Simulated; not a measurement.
# Os2, PBE: a self-consistent calculation at fixed positions

Program: an electronic-structure code (development build), plane waves with its own PAW datasets. The cell matches entry 9017843 of the Crystallography Open Database, at 1.012 times its volume per atom.

## Input

Lengths are in Å, energies in eV and positions fractional. Keys for the starting density, mixing and convergence are left out.

```yaml
crystal:
  lattice:
    - [2.74451308, 0.0, 0.0]
    - [-1.37225654, 2.37681799, 0.0]
    - [0.0, 0.0, 4.33615199]
  atoms:
    - { symbol: Os, position: [0.33333, 0.66667, 0.25], spin: 2, spin_axis: [-0.6616, 0.45841, 0.59342] }
    - { symbol: Os, position: [0.66666, 0.33333, 0.75], spin: 2, spin_axis: [-0.12332, 0.2328, -0.96467] }
kpoints:
  mp_grid: { grid: [7, 7, 4], shift: [0.0, 0.0, 0.0] }
magnetization:
  noncollinear: true
  spin_orbit: false
scf:
  occupations: { method: gaussian, width: 0.0212 }
hamiltonian:
  pseudopotentials: { kind: paw }
  xc: pbe
basis:
  ecutwfc: 420
```

## Result

- Free energy: -22769.0187 eV per cell, -11384.5094 eV per atom (its zero depends on the PAW datasets)
- Energy extrapolated to zero smearing: -22769.0187 eV per cell
- Valence electrons: 32
- k-points at the start of the run: 24
- Spin: spinor wavefunctions, with every site's spin moment under 0.01 μB

Electrons near each atom are the smooth valence density's integral over a sphere (radii in Å: Os 1.40). The spheres may overlap, only waves up to 11 Å⁻¹ are summed, and the values aren't ionic charges.

| Atom | Electrons |
|---|---|
| Os 1 | 15.16 |
| Os 2 | 15.16 |

Long-wave Fourier components of the smooth valence density, as its integral over the cell times exp(-iG·r), in electrons:

| h k l | d, Å | Re | Im |
|---|---|---|---|
| 0 1 0 | 2.377 | -6.74 | 0.00 |
| 1 0 0 | 2.377 | -6.74 | 0.00 |
| 1 -1 0 | 2.377 | -6.74 | 0.00 |
| 0 0 2 | 2.168 | -11.6 | 0.00 |
| 0 1 1 | 2.084 | 9.43 | 0.00 |
| 0 1 -1 | 2.084 | -9.43 | 0.00 |
| 1 0 1 | 2.084 | -9.43 | 0.00 |
| 1 0 -1 | 2.084 | 9.43 | 0.00 |
| 1 -1 1 | 2.084 | 9.43 | 0.00 |
| 1 -1 -1 | 2.084 | -9.43 | 0.00 |
| 0 1 2 | 1.602 | 3.09 | 0.00 |
| 0 1 -2 | 1.602 | 3.09 | 0.00 |
| 1 0 2 | 1.602 | 3.09 | 0.00 |
| 1 0 -2 | 1.602 | 3.09 | 0.00 |

This state isn't known to be the ground state.
